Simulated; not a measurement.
# K2MnSe2O6, PBEsol +U: a self-consistent calculation at fixed positions

Program: an electronic-structure code (development build), plane waves with its own PAW datasets. The cell is a slab in vacuum. It was generated, and needn't be a real material.

## Input

Lengths are in Å, energies in eV and positions fractional. Keys for the starting density, mixing and convergence are left out.

```yaml
crystal:
  lattice:
    - [5.478675, 0.0, 0.0]
    - [2.640921, -4.738903, 0.0]
    - [0.0, 0.0, 22.17690914]
  atoms:
    - { symbol: K, position: [0.158476, 0.181148, 0.38328155] }
    - { symbol: K, position: [0.528181, 0.521774, 0.61671846] }
    - { symbol: Mn, position: [0.844599, 0.849588, 0.50026325] }
    - { symbol: Se, position: [0.51261, 0.517698, 0.46255569] }
    - { symbol: Se, position: [0.182621, 0.181417, 0.53310901] }
    - { symbol: O, position: [0.191163, 0.656593, 0.43598083] }
    - { symbol: O, position: [0.659491, 0.658703, 0.43380405] }
    - { symbol: O, position: [0.659461, 0.196922, 0.43760144] }
    - { symbol: O, position: [0.509521, 0.03528, 0.56256823] }
    - { symbol: O, position: [0.022354, 0.505251, 0.56526543] }
    - { symbol: O, position: [0.020615, 0.045042, 0.56711886] }
kpoints:
  mp_grid: { grid: [4, 4, 1], shift: [0.0, 0.5, 0.0] }
magnetization:
  spin_polarized: true
scf:
  occupations: { method: fermi_dirac, width: 0.0279 }
hamiltonian:
  pseudopotentials: { kind: paw }
  xc: pbesol
  hubbard:
    projectors: all-electron-ortho-atomic
    sites: [{ species: Mn, l: d, u: 4.28, j: 0.9 }]
efield:
  axis: 3
  dipole_correction: true
basis:
  ecutwfc: 420
```

## Result

- Free energy: -21110.5882 eV per cell, -1919.1444 eV per atom (its zero depends on the PAW datasets)
- Energy extrapolated to zero smearing: -21110.5882 eV per cell
- Valence electrons: 101
- k-points at the start of the run: 8
- Spin: collinear
- Total spin moment of the cell: about 5.0 μB

Electrons near each atom are the smooth valence density's integral over a sphere (radii in Å: K 1.40, Mn 1.40, Se 1.40, O 0.95). The spheres may overlap, only waves up to 11 Å⁻¹ are summed, and the values aren't ionic charges. The spin moments are the program's own, from other spheres that don't overlap.

| Atom | Electrons | Spin moment, μB |
|---|---|---|
| K 1 | 7.81 | 0.00 |
| K 2 | 7.81 | 0.00 |
| Mn 3 | 14.07 | 4.17 |
| Se 4 | 18.38 | 0.00 |
| Se 5 | 17.38 | 0.00 |
| O 6 | 5.81 | 0.02 |
| O 7 | 6.04 | 0.02 |
| O 8 | 5.85 | 0.02 |
| O 9 | 5.75 | 0.02 |
| O 10 | 5.75 | 0.02 |
| O 11 | 5.86 | 0.02 |

Eigenvalues of the Hubbard occupation matrices (spin up; spin down):

- Mn 3 3d: 0.99 0.99 0.99 1.00 1.00; 0.02 0.02 0.03 0.08 0.10

Long-wave Fourier components of the smooth valence density, as its integral over the cell times exp(-iG·r), in electrons:

| h k l | d, Å | Re | Im |
|---|---|---|---|
| 0 0 1 | 22.177 | -92.0 | -0.30 |
| 0 0 2 | 11.088 | 68.7 | 0.57 |
| 0 0 3 | 7.392 | -39.7 | -0.76 |
| 0 0 4 | 5.544 | 14.2 | 0.86 |
| 1 0 0 | 4.786 | -2.23 | -2.12 |
| 0 1 0 | 4.739 | -3.23 | -4.12 |
| 1 1 0 | 4.700 | 1.45 | -4.32 |
| 1 0 1 | 4.678 | 1.61 | 2.06 |
| 1 0 -1 | 4.678 | 1.20 | -0.14 |
| 0 1 1 | 4.634 | 2.79 | 4.21 |
| 0 1 -1 | 4.634 | 1.28 | 1.18 |
| 1 1 1 | 4.598 | -0.28 | 0.48 |
| 1 1 -1 | 4.598 | -1.02 | 4.10 |
| 0 0 5 | 4.435 | 2.22 | -0.85 |

This state isn't known to be the ground state.
